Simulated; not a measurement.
# O3PbTi, r2SCAN with spin-orbit coupling: a self-consistent calculation at fixed positions

Program: an electronic-structure code (development build), plane waves with its own PAW datasets. The cell is strained, with displaced atoms. It was generated, and needn't be a real material.

## Input

Lengths are in Å, energies in eV and positions fractional. Keys for the starting density, mixing and convergence are left out.

```yaml
crystal:
  lattice:
    - [3.93496406, -0.00695319, -0.01237535]
    - [-0.00695319, 3.96300075, -0.03268342]
    - [-0.0131073, -0.03461651, 4.1809042]
  atoms:
    - { symbol: O, position: [0.48007774, 0.99667545, 0.60462795] }
    - { symbol: O, position: [0.00324344, 0.53795302, 0.59409228] }
    - { symbol: O, position: [0.51055477, 0.49541221, 0.14905404] }
    - { symbol: Pb, position: [0.00352717, 9.15e-05, 0.03720885] }
    - { symbol: Ti, position: [0.47383222, 0.4985809, 0.52168514], spin: 1, spin_axis: [-0.00313, -0.00828, 0.99996] }
kpoints:
  mp_grid: { grid: [5, 5, 4], shift: [0.5, 0.0, 0.5] }
magnetization:
  noncollinear: true
  spin_orbit: true
scf:
  occupations: { method: fermi_dirac }
hamiltonian:
  pseudopotentials: { kind: paw_fr }
  xc: r2scan
basis:
  ecutwfc: 500
```

## Result

- Free energy: -16100.3283 eV per cell, -3220.0657 eV per atom (its zero depends on the PAW datasets)
- Energy extrapolated to zero smearing: -16100.3283 eV per cell
- Valence electrons: 44
- k-points at the start of the run: 100
- Spin: spinor wavefunctions, with every site's spin moment under 0.01 μB

Electrons near each atom are the smooth valence density's integral over a sphere (radii in Å: O 0.95, Pb 1.40, Ti 1.40). The spheres may overlap, only waves up to 11 Å⁻¹ are summed, and the values aren't ionic charges.

| Atom | Electrons |
|---|---|
| O 1 | 5.70 |
| O 2 | 5.72 |
| O 3 | 5.91 |
| Pb 4 | 11.76 |
| Ti 5 | 12.77 |

Long-wave Fourier components of the smooth valence density, as the integral over the cell of the density times exp(-iG·r), in electrons:

| h k l | d, Å | Re | Im |
|---|---|---|---|
| 0 0 1 | 4.180 | -4.86 | 0.88 |
| 0 1 0 | 3.963 | -4.20 | 1.09 |
| 1 0 0 | 3.935 | -4.19 | -2.03 |
| 0 1 -1 | 2.900 | 12.1 | -2.23 |
| 1 0 -1 | 2.874 | 10.2 | 0.92 |
| 1 0 1 | 2.856 | 11.6 | 2.40 |
| 0 1 1 | 2.852 | 10.5 | 0.30 |
| 1 -1 0 | 2.797 | 9.39 | -0.86 |
| 1 1 0 | 2.787 | 9.42 | 1.34 |
| 1 1 -1 | 2.336 | 8.25 | 6.20 |
| 1 -1 1 | 2.333 | 8.00 | -8.01 |
| 1 -1 -1 | 2.317 | 7.46 | 7.47 |
| 1 1 1 | 2.302 | 7.11 | -9.17 |
| 0 0 2 | 2.090 | 10.0 | -12.7 |

This state isn't known to be the ground state.
